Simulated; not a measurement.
# SrAs4Rh6, PBE: a self-consistent calculation at fixed positions

Program: an electronic-structure code (development build), plane waves with its own PAW datasets. The cell is a slab in vacuum. It was generated, and needn't be a real material.

## Input

Lengths are in Å, energies in eV and positions fractional. Keys for the starting density, mixing and convergence are left out.

```yaml
crystal:
  lattice:
    - [7.088373, 0.0, 0.0]
    - [-0.360932, 3.938185, 0.0]
    - [0.0, 0.0, 22.29399312]
  atoms:
    - { symbol: Sr, position: [0.538111, 0.989407, 0.61873138] }
    - { symbol: As, position: [0.820619, 0.508046, 0.56182355] }
    - { symbol: As, position: [0.040235, 0.50159, 0.43799882] }
    - { symbol: As, position: [0.251272, 0.499522, 0.56418461] }
    - { symbol: Rh, position: [0.246408, 0.017328, 0.48125164] }
    - { symbol: Rh, position: [0.049797, 0.010131, 0.59341998] }
    - { symbol: Rh, position: [0.844283, 0.990068, 0.48585668] }
    - { symbol: As, position: [0.552792, 0.997332, 0.42358705] }
    - { symbol: Rh, position: [0.747205, 0.505384, 0.38126862] }
    - { symbol: Rh, position: [0.55419, 0.476148, 0.49902578] }
    - { symbol: Rh, position: [0.348173, 0.49285, 0.38460789] }
kpoints:
  mp_grid: { grid: [3, 5, 1], shift: [0.0, 0.5, 0.0] }
magnetization:
  spin_polarized: false
scf:
  occupations: { method: gaussian, width: 0.064 }
  lower_state_search: "off"
hamiltonian:
  pseudopotentials: { kind: paw }
  xc: pbe
efield:
  axis: 3
  dipole_correction: true
basis:
  ecutwfc: 420
```

## Result

- Free energy: -61386.7923 eV per cell, -5580.6175 eV per atom (its zero depends on the PAW datasets)
- Energy extrapolated to zero smearing: -61386.7847 eV per cell
- Valence electrons: 172
- k-points at the start of the run: 8
- Spin: not polarised

Electrons near each atom are the smooth valence density's integral over a sphere (radii in Å: Sr 1.40, As 1.40, Rh 1.40). The spheres may overlap, only waves up to 11 Å⁻¹ are summed, and the values aren't ionic charges.

| Atom | Electrons |
|---|---|
| Sr 1 | 8.09 |
| As 2 | 14.29 |
| As 3 | 14.18 |
| As 4 | 14.20 |
| Rh 5 | 16.25 |
| Rh 6 | 16.22 |
| Rh 7 | 16.33 |
| As 8 | 14.37 |
| Rh 9 | 16.12 |
| Rh 10 | 16.40 |
| Rh 11 | 16.11 |

Long-wave Fourier components of the smooth valence density, as its integral over the cell times exp(-iG·r), in electrons:

| h k l | d, Å | Re | Im |
|---|---|---|---|
| 0 0 1 | 22.294 | -151 | -11.3 |
| 0 0 2 | 11.147 | 97.8 | 16.5 |
| 0 0 3 | 7.431 | -36.3 | -13.6 |
| 1 0 0 | 7.059 | -1.91 | 2.23 |
| 1 0 1 | 6.729 | 4.25 | 9.79 |
| 1 0 -1 | 6.729 | -4.28 | -12.9 |
| 1 0 2 | 5.964 | -2.32 | -18.1 |
| 1 0 -2 | 5.964 | 10.5 | 18.6 |
| 0 0 4 | 5.574 | -9.80 | 5.37 |
| 1 0 3 | 5.118 | -0.96 | 18.6 |
| 1 0 -3 | 5.118 | -11.7 | -18.1 |
| 0 0 5 | 4.459 | 28.6 | 1.99 |
| 1 0 4 | 4.374 | 1.99 | -10.5 |
| 1 0 -4 | 4.374 | 5.73 | 12.6 |

This state isn't known to be the ground state.
